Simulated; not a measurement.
# Bi4La2Au2, PBEsol: a self-consistent calculation at fixed positions

Program: an electronic-structure code (development build), plane waves with its own PAW datasets. The cell is disordered. It was generated, and needn't be a real material.

## Input

Lengths are in Å, energies in eV and positions fractional. Keys for the starting density, mixing and convergence are left out.

```yaml
crystal:
  lattice:
    - [6.119434, -1.063043, 0.481027]
    - [0.546426, 6.173399, 0.473291]
    - [-1.60512, 0.292309, 6.137935]
  atoms:
    - { symbol: Bi, position: [0.579534, 0.003015, 0.82888] }
    - { symbol: Bi, position: [0.185972, 0.317207, 0.458475] }
    - { symbol: La, position: [0.29266, 0.825809, 0.382146] }
    - { symbol: La, position: [0.077656, 0.977435, 0.849889] }
    - { symbol: Bi, position: [0.468175, 0.270954, 0.148228] }
    - { symbol: Bi, position: [0.803474, 0.008303, 0.370909] }
    - { symbol: Au, position: [0.366073, 0.573648, 0.823063] }
    - { symbol: Au, position: [0.787977, 0.626428, 0.156526] }
kpoints:
  mp_grid: { grid: [3, 3, 3], shift: [0.5, 0.5, 0.0] }
magnetization:
  spin_polarized: false
scf:
  occupations: { method: cold, width: 0.1066 }
  lower_state_search: "off"
hamiltonian:
  pseudopotentials: { kind: paw }
  xc: pbesol
basis:
  ecutwfc: 420
```

## Result

- Free energy: -87305.0569 eV per cell, -10913.1321 eV per atom (its zero depends on the PAW datasets)
- Energy extrapolated to zero smearing: -87305.0557 eV per cell
- Valence electrons: 120
- k-points at the start of the run: 14
- Spin: not polarised

Electrons near each atom are the smooth valence density's integral over a sphere (radii in Å: Bi 1.40, La 1.40, Au 1.40). The spheres may overlap, only waves up to 11 Å⁻¹ are summed, and the values aren't ionic charges.

| Atom | Electrons |
|---|---|
| Bi 1 | 13.00 |
| Bi 2 | 12.98 |
| La 3 | 8.31 |
| La 4 | 8.30 |
| Bi 5 | 13.08 |
| Bi 6 | 13.01 |
| Au 7 | 17.89 |
| Au 8 | 17.78 |

Long-wave Fourier components of the smooth valence density, as its integral over the cell times exp(-iG·r), in electrons:

| h k l | d, Å | Re | Im |
|---|---|---|---|
| 0 0 1 | 6.223 | 8.15 | -9.19 |
| 0 1 0 | 6.175 | 3.60 | 3.23 |
| 1 0 0 | 6.115 | -16.3 | -4.26 |
| 1 0 -1 | 4.803 | -35.4 | 20.2 |
| 0 1 1 | 4.582 | -14.6 | 12.8 |
| 1 -1 0 | 4.484 | 15.1 | 9.63 |
| 1 1 0 | 4.218 | -5.04 | 17.2 |
| 0 1 -1 | 4.209 | -3.74 | 4.76 |
| 1 0 1 | 4.023 | 3.73 | -0.31 |
| 1 -1 -1 | 4.018 | 25.5 | -9.61 |
| 1 1 -1 | 3.599 | 2.80 | -13.8 |
| 1 1 1 | 3.394 | 0.06 | 16.4 |
| 1 -1 1 | 3.348 | -19.7 | -25.5 |
| 0 0 2 | 3.112 | -13.1 | 17.9 |

This state isn't known to be the ground state.
